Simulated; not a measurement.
# BeF8B2, r2SCAN: a self-consistent calculation at fixed positions

Program: an electronic-structure code (development build), plane waves with its own PAW datasets. The cell is a known structure type with other elements put in, at an estimated volume. It was generated, and needn't be a real material.

## Input

Lengths are in Å, energies in eV and positions fractional. Keys for the starting density, mixing and convergence are left out.

```yaml
crystal:
  lattice:
    - [0.0, 4.653467, 0.0]
    - [5.807204, -2.326734, 0.0]
    - [1.645602, 0.0, -4.103071]
  atoms:
    - { symbol: Be, position: [0.0, 0.0, 0.0] }
    - { symbol: F, position: [0.601, 0.202, 0.0727] }
    - { symbol: F, position: [0.399, 0.798, 0.9273] }
    - { symbol: F, position: [0.7704, 0.5408, 0.1493] }
    - { symbol: F, position: [0.2296, 0.4592, 0.8507] }
    - { symbol: F, position: [0.3872, 0.2308, 0.4677] }
    - { symbol: F, position: [0.1564, 0.7692, 0.5323] }
    - { symbol: F, position: [0.6128, 0.7692, 0.5323] }
    - { symbol: F, position: [0.8436, 0.2308, 0.4677] }
    - { symbol: B, position: [0.6531, 0.3062, 0.2916] }
    - { symbol: B, position: [0.3469, 0.6938, 0.7084] }
kpoints:
  mp_grid: { grid: [4, 4, 5], shift: [0.0, 0.0, 0.0] }
magnetization:
  spin_polarized: false
scf:
  occupations: { method: fermi_dirac, width: 0.0211 }
  lower_state_search: "off"
hamiltonian:
  pseudopotentials: { kind: paw }
  xc: r2scan
basis:
  ecutwfc: 500
```

## Result

- Free energy: -6886.6903 eV per cell, -626.0628 eV per atom (its zero depends on the PAW datasets)
- Energy extrapolated to zero smearing: -6886.6903 eV per cell
- Valence electrons: 64
- k-points at the start of the run: 27
- Spin: not polarised

Electrons near each atom are the smooth valence density's integral over a sphere (radii in Å: Be 1.31, F 0.96, B 1.15). The spheres may overlap, only waves up to 11 Å⁻¹ are summed, and the values aren't ionic charges.

| Atom | Electrons |
|---|---|
| Be 1 | 0.34 |
| F 2 | 6.93 |
| F 3 | 6.93 |
| F 4 | 6.98 |
| F 5 | 6.98 |
| F 6 | 6.96 |
| F 7 | 6.96 |
| F 8 | 6.96 |
| F 9 | 6.96 |
| B 10 | 8.53 |
| B 11 | 8.53 |

Long-wave Fourier components of the smooth valence density, as its integral over the cell times exp(-iG·r), in electrons:

| h k l | d, Å | Re | Im |
|---|---|---|---|
| 0 1 0 | 5.390 | -6.41 | 0.00 |
| 1 -1 0 | 4.272 | -12.6 | 0.00 |
| 1 0 0 | 4.272 | -12.6 | 0.00 |
| 0 0 1 | 4.103 | -6.42 | 0.00 |
| 0 1 1 | 4.077 | -16.6 | 0.00 |
| 1 0 1 | 3.205 | 9.68 | 0.00 |
| 1 -1 -1 | 3.205 | 9.68 | 0.00 |
| 1 1 0 | 2.844 | 3.00 | 0.00 |
| 1 -2 0 | 2.844 | 3.00 | 0.00 |
| 0 1 -1 | 2.801 | 2.69 | 0.00 |
| 0 2 1 | 2.776 | 11.5 | 0.00 |
| 1 0 -1 | 2.763 | -17.5 | 0.00 |
| 1 -1 1 | 2.763 | -17.5 | 0.00 |
| 1 -2 -1 | 2.747 | -3.84 | 0.00 |

This state isn't known to be the ground state.
